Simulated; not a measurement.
# Cd4P6Cl2O8Zn2Ag4Ge2, a composed functional: a self-consistent calculation at fixed positions

Program: an electronic-structure code (development build), plane waves with its own PAW datasets. The cell is a stack of two films. It was generated, and needn't be a real material.

## Input

Lengths are in Å, energies in eV and positions fractional. Keys for the starting density, mixing and convergence are left out.

```yaml
crystal:
  lattice:
    - [5.92932, 0.005558, -0.075617]
    - [0.506942, 7.379762, -0.014331]
    - [-0.159175, -0.013177, 12.316152]
  atoms:
    - { symbol: Cd, position: [0.392288, 0.489538, 0.490354] }
    - { symbol: Cd, position: [0.744312, 0.908001, 0.324904] }
    - { symbol: Cd, position: [0.973907, 0.338252, 0.205954] }
    - { symbol: Cd, position: [0.35893, 0.809804, 0.069533] }
    - { symbol: P, position: [0.632489, 0.145107, 0.490262] }
    - { symbol: P, position: [0.740369, 0.605685, 0.429898] }
    - { symbol: P, position: [0.049595, 0.421103, 0.436827] }
    - { symbol: P, position: [0.693982, 0.835631, 0.119028] }
    - { symbol: P, position: [0.936669, 0.627837, 0.085855] }
    - { symbol: P, position: [0.084248, 0.102906, 0.053485] }
    - { symbol: Cl, position: [0.555544, 0.416701, 0.182226] }
    - { symbol: Cl, position: [0.176015, 0.899085, 0.33301] }
    - { symbol: O, position: [0.409118, 0.892541, 0.689507] }
    - { symbol: O, position: [0.893486, 0.377575, 0.879922] }
    - { symbol: Zn, position: [0.05788, 0.608602, 0.856986] }
    - { symbol: Zn, position: [0.550305, 0.115031, 0.699404] }
    - { symbol: O, position: [0.468013, 0.333207, 0.627091] }
    - { symbol: O, position: [0.970936, 0.834401, 0.922314] }
    - { symbol: O, position: [0.446993, 0.151389, 0.825936] }
    - { symbol: O, position: [0.945625, 0.63499, 0.729535] }
    - { symbol: Ag, position: [0.040791, 0.319542, 0.652193] }
    - { symbol: Ag, position: [0.545322, 0.864727, 0.901943] }
    - { symbol: Ge, position: [0.041477, 0.880182, 0.640812] }
    - { symbol: Ge, position: [0.583175, 0.36715, 0.907887] }
    - { symbol: O, position: [0.40189, 0.529154, 0.860579] }
    - { symbol: O, position: [0.880523, 0.004922, 0.710453] }
    - { symbol: Ag, position: [0.063102, 0.102839, 0.865721] }
    - { symbol: Ag, position: [0.54515, 0.596034, 0.691532] }
kpoints:
  mp_grid: { grid: [3, 3, 2], shift: [0.0, 0.0, 0.0] }
magnetization:
  spin_polarized: false
scf:
  occupations: { method: cold, width: 0.0142 }
  lower_state_search: "off"
hamiltonian:
  pseudopotentials: { kind: paw }
  xc: { exchange: r2scan, correlation: pbe }
basis:
  ecutwfc: 500
```

## Result

- Free energy: -89991.2609 eV per cell, -3213.9736 eV per atom (its zero depends on the PAW datasets)
- Energy extrapolated to zero smearing: -89991.2608 eV per cell
- Valence electrons: 300
- k-points at the start of the run: 10
- Spin: not polarised

Electrons near each atom are the smooth valence density's integral over a sphere (radii in Å: Cd 1.40, P 1.39, Cl 1.28, O 0.95, Zn 1.40, Ag 1.40, Ge 1.40). The spheres may overlap, only waves up to 11 Å⁻¹ are summed, and the values aren't ionic charges.

| Atom | Electrons |
|---|---|
| Cd 1 | 19.11 |
| Cd 2 | 18.66 |
| Cd 3 | 18.62 |
| Cd 4 | 19.06 |
| P 5 | 3.98 |
| P 6 | 4.45 |
| P 7 | 4.61 |
| P 8 | 5.04 |
| P 9 | 4.46 |
| P 10 | 4.25 |
| Cl 11 | 6.20 |
| Cl 12 | 6.20 |
| O 13 | 5.57 |
| O 14 | 5.64 |
| Zn 15 | 12.32 |
| Zn 16 | 12.60 |
| O 17 | 5.66 |
| O 18 | 5.56 |
| O 19 | 5.73 |
| O 20 | 5.69 |
| Ag 21 | 17.79 |
| Ag 22 | 17.99 |
| Ge 23 | 13.88 |
| Ge 24 | 13.78 |
| O 25 | 5.81 |
| O 26 | 5.94 |
| Ag 27 | 18.11 |
| Ag 28 | 17.99 |

Long-wave Fourier components of the smooth valence density, as its integral over the cell times exp(-iG·r), in electrons:

| h k l | d, Å | Re | Im |
|---|---|---|---|
| 0 0 1 | 12.313 | 16.7 | 64.2 |
| 0 1 0 | 7.379 | -3.85 | 8.17 |
| 0 1 -1 | 6.335 | 11.4 | 15.6 |
| 0 1 1 | 6.324 | 27.6 | 12.2 |
| 0 0 2 | 6.157 | -27.9 | 6.24 |
| 1 0 0 | 5.914 | -4.94 | 3.17 |
| 1 0 -1 | 5.384 | -9.61 | 7.67 |
| 1 0 1 | 5.279 | 14.6 | -13.0 |
| 1 1 0 | 4.779 | 11.4 | -16.8 |
| 0 1 -2 | 4.732 | -5.19 | -1.40 |
| 0 1 2 | 4.722 | -18.6 | 29.0 |
| 1 1 -1 | 4.489 | 0.32 | -45.7 |
| 1 -1 0 | 4.466 | 9.41 | 31.9 |
| 1 1 1 | 4.423 | -6.48 | -25.7 |

This state isn't known to be the ground state.
